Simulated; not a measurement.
# Li2SnCu, LDA +U: a self-consistent calculation at fixed positions

Program: an electronic-structure code (development build), plane waves with its own PAW datasets. The cell is strained, with displaced atoms. It was generated, and needn't be a real material.

## Input

Lengths are in Å, energies in eV and positions fractional. Keys for the starting density, mixing and convergence are left out.

```yaml
crystal:
  lattice:
    - [0.031789, 3.217291, 3.142695]
    - [3.028801, -0.000727, 3.175211]
    - [3.010395, 3.231401, 0.017678]
  atoms:
    - { symbol: Li, position: [0.50834, 0.473515, 0.523646] }
    - { symbol: Sn, position: [0.036279, 0.946928, 0.043046] }
    - { symbol: Cu, position: [0.797249, 0.717968, 0.769711] }
    - { symbol: Li, position: [0.201337, 0.27921, 0.267649] }
kpoints:
  mp_grid: { grid: [5, 5, 5], shift: [0.5, 0.0, 0.5] }
magnetization:
  spin_polarized: false
scf:
  occupations: { method: fermi_dirac }
  lower_state_search: "off"
hamiltonian:
  pseudopotentials: { kind: paw }
  xc: lda
  hubbard:
    projectors: all-electron-ortho-atomic
    sites: [{ species: Cu, l: d, u: 5.2, j: 0.89 }]
basis:
  ecutwfc: 420
```

## Result

- Free energy: -12839.4104 eV per cell, -3209.8526 eV per atom (its zero depends on the PAW datasets)
- Energy extrapolated to zero smearing: -12839.3932 eV per cell
- Valence electrons: 39
- k-points at the start of the run: 63
- Spin: not polarised

Electrons near each atom are the smooth valence density's integral over a sphere (radii in Å: Li 1.40, Sn 1.40, Cu 1.40). The spheres may overlap, only waves up to 11 Å⁻¹ are summed, and the values aren't ionic charges.

| Atom | Electrons |
|---|---|
| Li 1 | 2.79 |
| Sn 2 | 12.41 |
| Cu 3 | 18.59 |
| Li 4 | 2.97 |

Eigenvalues of the Hubbard occupation matrices (for one spin):

- Cu 3 3d: 0.98 0.98 0.98 0.99 0.99

Long-wave Fourier components of the smooth valence density, as the integral over the cell of the density times exp(-iG·r), in electrons:

| h k l | d, Å | Re | Im |
|---|---|---|---|
| 0 1 0 | 3.625 | 3.36 | 16.2 |
| 1 1 1 | 3.625 | 3.81 | -14.8 |
| 0 0 1 | 3.595 | 8.75 | 11.3 |
| 1 0 0 | 3.574 | 12.3 | 11.0 |
| 1 0 1 | 3.225 | -6.13 | 1.23 |
| 1 1 0 | 3.150 | -6.40 | 2.31 |
| 0 1 1 | 3.003 | -6.34 | -0.04 |
| 0 1 -1 | 2.259 | 19.8 | 7.75 |
| 2 1 1 | 2.248 | 19.4 | -8.05 |
| 1 1 2 | 2.203 | 19.9 | -7.00 |
| 1 -1 0 | 2.193 | 18.5 | -8.53 |
| 1 2 1 | 2.192 | 20.9 | 0.69 |
| 1 0 -1 | 2.156 | 20.5 | -1.05 |
| 1 -1 1 | 1.930 | 8.91 | 4.48 |

This state isn't known to be the ground state.
